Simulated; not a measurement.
# F6VHf, a composed functional: a self-consistent calculation at fixed positions

Program: an electronic-structure code (development build), plane waves with its own PAW datasets. The cell is strained, with displaced atoms. It was generated, and needn't be a real material.

## Input

Lengths are in Å, energies in eV and positions fractional. Keys for the starting density, mixing and convergence are left out.

```yaml
crystal:
  lattice:
    - [0.110015, 3.910334, 3.997591]
    - [4.042372, 0.103725, 4.00388]
    - [4.101679, 3.97593, 0.044418]
  atoms:
    - { symbol: F, position: [0.237611, 0.275774, 0.737692] }
    - { symbol: F, position: [0.762415, 0.723375, 0.254497] }
    - { symbol: F, position: [0.72181, 0.277288, 0.230195] }
    - { symbol: F, position: [0.278227, 0.723984, 0.781771] }
    - { symbol: F, position: [0.255297, 0.76393, 0.232121] }
    - { symbol: F, position: [0.736506, 0.246903, 0.768158] }
    - { symbol: V, position: [0.514384, 0.499951, 0.500821] }
    - { symbol: Hf, position: [0.963897, 0.028542, 0.023259] }
kpoints:
  mp_grid: { grid: [4, 4, 4], shift: [0.0, 0.5, 0.5] }
magnetization:
  spin_polarized: false
scf:
  occupations: { method: gaussian, width: 0.0106 }
  lower_state_search: "off"
hamiltonian:
  pseudopotentials: { kind: paw }
  xc: { exchange: rpbe, correlation: none }
basis:
  ecutwfc: 420
```

## Result

- Free energy: -23324.2947 eV per cell, -2915.5368 eV per atom (its zero depends on the PAW datasets)
- Energy extrapolated to zero smearing: -23324.2932 eV per cell
- Valence electrons: 81
- k-points at the start of the run: 32
- Spin: not polarised

Electrons near each atom are the smooth valence density's integral over a sphere (radii in Å: F 0.96, V 1.40, Hf 1.40). The spheres may overlap, only waves up to 11 Å⁻¹ are summed, and the values aren't ionic charges.

| Atom | Electrons |
|---|---|
| F 1 | 6.76 |
| F 2 | 6.80 |
| F 3 | 6.86 |
| F 4 | 6.73 |
| F 5 | 6.80 |
| F 6 | 6.85 |
| V 7 | 12.79 |
| Hf 8 | 24.80 |

Long-wave Fourier components of the smooth valence density, as its integral over the cell times exp(-iG·r), in electrons:

| h k l | d, Å | Re | Im |
|---|---|---|---|
| 1 1 1 | 4.673 | 12.5 | -1.17 |
| 0 0 1 | 4.604 | 13.4 | -3.02 |
| 0 1 0 | 4.512 | 6.86 | -3.66 |
| 1 0 0 | 4.504 | 8.23 | 5.45 |
| 0 1 1 | 4.014 | 40.9 | -6.02 |
| 1 1 0 | 3.978 | 41.9 | -0.12 |
| 1 0 1 | 3.889 | 40.7 | 0.21 |
| 1 1 2 | 2.854 | 14.3 | -3.44 |
| 1 2 1 | 2.843 | 13.6 | -5.68 |
| 1 0 -1 | 2.808 | 12.7 | 5.55 |
| 2 1 1 | 2.794 | 13.0 | -0.24 |
| 0 1 -1 | 2.768 | 13.6 | 0.40 |
| 1 -1 0 | 2.735 | 12.6 | 5.07 |
| 1 2 2 | 2.451 | 4.13 | -5.45 |

This state isn't known to be the ground state.
